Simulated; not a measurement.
# Ni2P4, PBEsol +U with spin-orbit coupling: a self-consistent calculation at fixed positions

Program: an electronic-structure code (development build), plane waves with its own PAW datasets. The cell matches entry 1537575 of the Crystallography Open Database, at 1.026 times its volume per atom.

## Input

Lengths are in Å, energies in eV and positions fractional. Keys for the starting density, mixing and convergence are left out.

```yaml
crystal:
  lattice:
    - [3.209995, 2.83131, 0.0]
    - [3.209995, -2.83131, 0.0]
    - [-2.801691, 0.0, -4.940154]
  atoms:
    - { symbol: Ni, position: [0.0, 0.0, 0.0], spin: 2, spin_axis: [-0.49332, 0.0, -0.86985] }
    - { symbol: Ni, position: [0.5, 0.5, 0.5], spin: 2, spin_axis: [-0.49332, 0.0, -0.86985] }
    - { symbol: P, position: [0.3139, 0.5837, 0.8363] }
    - { symbol: P, position: [0.9163, 0.1861, 0.6637] }
    - { symbol: P, position: [0.6861, 0.4163, 0.1637] }
    - { symbol: P, position: [0.0837, 0.8139, 0.3363] }
kpoints:
  mp_grid: { grid: [5, 5, 4], shift: [0.0, 0.0, 0.0] }
magnetization:
  noncollinear: true
  spin_orbit: true
scf:
  occupations: { method: fermi_dirac, width: 0.0102 }
hamiltonian:
  pseudopotentials: { kind: paw_fr }
  xc: pbesol
  hubbard:
    projectors: all-electron-ortho-atomic
    sites: [{ species: Ni, l: d, u_eff: 4.94 }]
basis:
  ecutwfc: 420
```

## Result

- Free energy: -14568.9611 eV per cell, -2428.1602 eV per atom (its zero depends on the PAW datasets)
- Energy extrapolated to zero smearing: -14568.9611 eV per cell
- Valence electrons: 56
- k-points at the start of the run: 33
- Spin: spinor wavefunctions, with every site's spin moment under 0.01 μB

Electrons near each atom are the smooth valence density's integral over a sphere (radii in Å: Ni 1.38, P 1.39). The spheres may overlap, only waves up to 11 Å⁻¹ are summed, and the values aren't ionic charges.

| Atom | Electrons |
|---|---|
| Ni 1 | 18.15 |
| Ni 2 | 18.15 |
| P 3 | 4.87 |
| P 4 | 4.87 |
| P 5 | 4.87 |
| P 6 | 4.87 |

Eigenvalues of the Hubbard occupation matrices (spin and orbital together):

- Ni 1 3d: 0.69 0.69 0.93 0.93 0.94 0.94 0.96 0.96 0.96 0.96
- Ni 2 3d: 0.69 0.69 0.93 0.93 0.94 0.94 0.96 0.96 0.96 0.96

Long-wave Fourier components of the smooth valence density, as its integral over the cell times exp(-iG·r), in electrons:

| h k l | d, Å | Re | Im |
|---|---|---|---|
| 0 1 0 | 3.976 | -2.58 | 0.00 |
| 1 0 0 | 3.976 | 2.58 | 0.00 |
| 0 1 -1 | 3.822 | 24.9 | 0.00 |
| 1 0 -1 | 3.822 | 24.9 | 0.00 |
| 1 -1 0 | 2.831 | 25.8 | 0.00 |
| 1 1 0 | 2.792 | 31.1 | 0.00 |
| 0 1 1 | 2.673 | 25.1 | 0.00 |
| 1 0 1 | 2.673 | 25.1 | 0.00 |
| 1 1 -2 | 2.590 | 26.1 | 0.00 |
| 0 1 -2 | 2.535 | 3.23 | 0.00 |
| 1 0 -2 | 2.535 | -3.23 | 0.00 |
| 0 0 2 | 2.470 | 22.6 | 0.00 |
| 1 -1 1 | 2.457 | -3.34 | 0.00 |
| 1 -1 -1 | 2.457 | 3.34 | 0.00 |

This state isn't known to be the ground state.
